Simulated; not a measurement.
# TlCs2F6Bi, r2SCAN: a self-consistent calculation at fixed positions

Program: an electronic-structure code (development build), plane waves with its own PAW datasets. The cell is a slab in vacuum. It was generated, and needn't be a real material.

## Input

Lengths are in Å, energies in eV and positions fractional. Keys for the starting density, mixing and convergence are left out.

```yaml
crystal:
  lattice:
    - [6.803754, 0.0, 0.0]
    - [-3.003682, -5.690172, 0.0]
    - [0.0, 0.0, 21.55131046]
  atoms:
    - { symbol: Tl, position: [0.369336, 0.635562, 0.46645468] }
    - { symbol: Cs, position: [0.714346, 0.304021, 0.4059843] }
    - { symbol: Cs, position: [0.040614, 0.961621, 0.53594721] }
    - { symbol: F, position: [0.019064, 0.449826, 0.54072977] }
    - { symbol: F, position: [0.188057, 0.805631, 0.39440757] }
    - { symbol: F, position: [0.728501, 0.809696, 0.39544761] }
    - { symbol: F, position: [0.560479, 0.439613, 0.54139391] }
    - { symbol: F, position: [0.182858, 0.256652, 0.3952203] }
    - { symbol: F, position: [0.547365, 0.989371, 0.53612797] }
    - { symbol: Bi, position: [0.714843, 0.277074, 0.60559243] }
kpoints:
  mp_grid: { grid: [3, 3, 1], shift: [0.0, 0.5, 0.0] }
magnetization:
  spin_polarized: false
scf:
  occupations: { method: fermi_dirac }
  lower_state_search: "off"
hamiltonian:
  pseudopotentials: { kind: paw }
  xc: r2scan
efield:
  axis: 3
  dipole_correction: true
  amplitude: -0.196
basis:
  ecutwfc: 500
```

## Result

- Free energy: -40100.4665 eV per cell, -4010.0466 eV per atom (its zero depends on the PAW datasets)
- Energy extrapolated to zero smearing: -40100.3547 eV per cell
- Valence electrons: 88
- k-points at the start of the run: 5
- Spin: not polarised

Electrons near each atom are the smooth valence density's integral over a sphere (radii in Å: Tl 1.40, Cs 1.40, F 0.96, Bi 1.40). The spheres may overlap, only waves up to 11 Å⁻¹ are summed, and the values aren't ionic charges.

| Atom | Electrons |
|---|---|
| Tl 1 | 11.01 |
| Cs 2 | 6.67 |
| Cs 3 | 6.66 |
| F 4 | 6.64 |
| F 5 | 6.56 |
| F 6 | 6.57 |
| F 7 | 6.65 |
| F 8 | 6.55 |
| F 9 | 6.66 |
| Bi 10 | 12.58 |

Long-wave Fourier components of the smooth valence density, as its integral over the cell times exp(-iG·r), in electrons:

| h k l | d, Å | Re | Im |
|---|---|---|---|
| 0 0 1 | 21.551 | -76.8 | -4.44 |
| 0 0 2 | 10.776 | 48.3 | 5.85 |
| 0 0 3 | 7.184 | -14.7 | -2.47 |
| 1 0 0 | 6.017 | -6.64 | 6.69 |
| 1 0 1 | 5.795 | -2.94 | -6.45 |
| 1 0 -1 | 5.795 | 16.1 | -2.25 |
| 0 1 0 | 5.690 | -6.31 | -6.49 |
| 1 -1 0 | 5.658 | -12.2 | 1.94 |
| 0 1 1 | 5.502 | 16.1 | 2.41 |
| 0 1 -1 | 5.502 | -3.71 | 6.10 |
| 1 -1 1 | 5.473 | 15.0 | -11.2 |
| 1 -1 -1 | 5.473 | 5.58 | 5.31 |
| 0 0 4 | 5.388 | -10.9 | -5.24 |
| 1 0 2 | 5.253 | 8.72 | 1.46 |

This state isn't known to be the ground state.
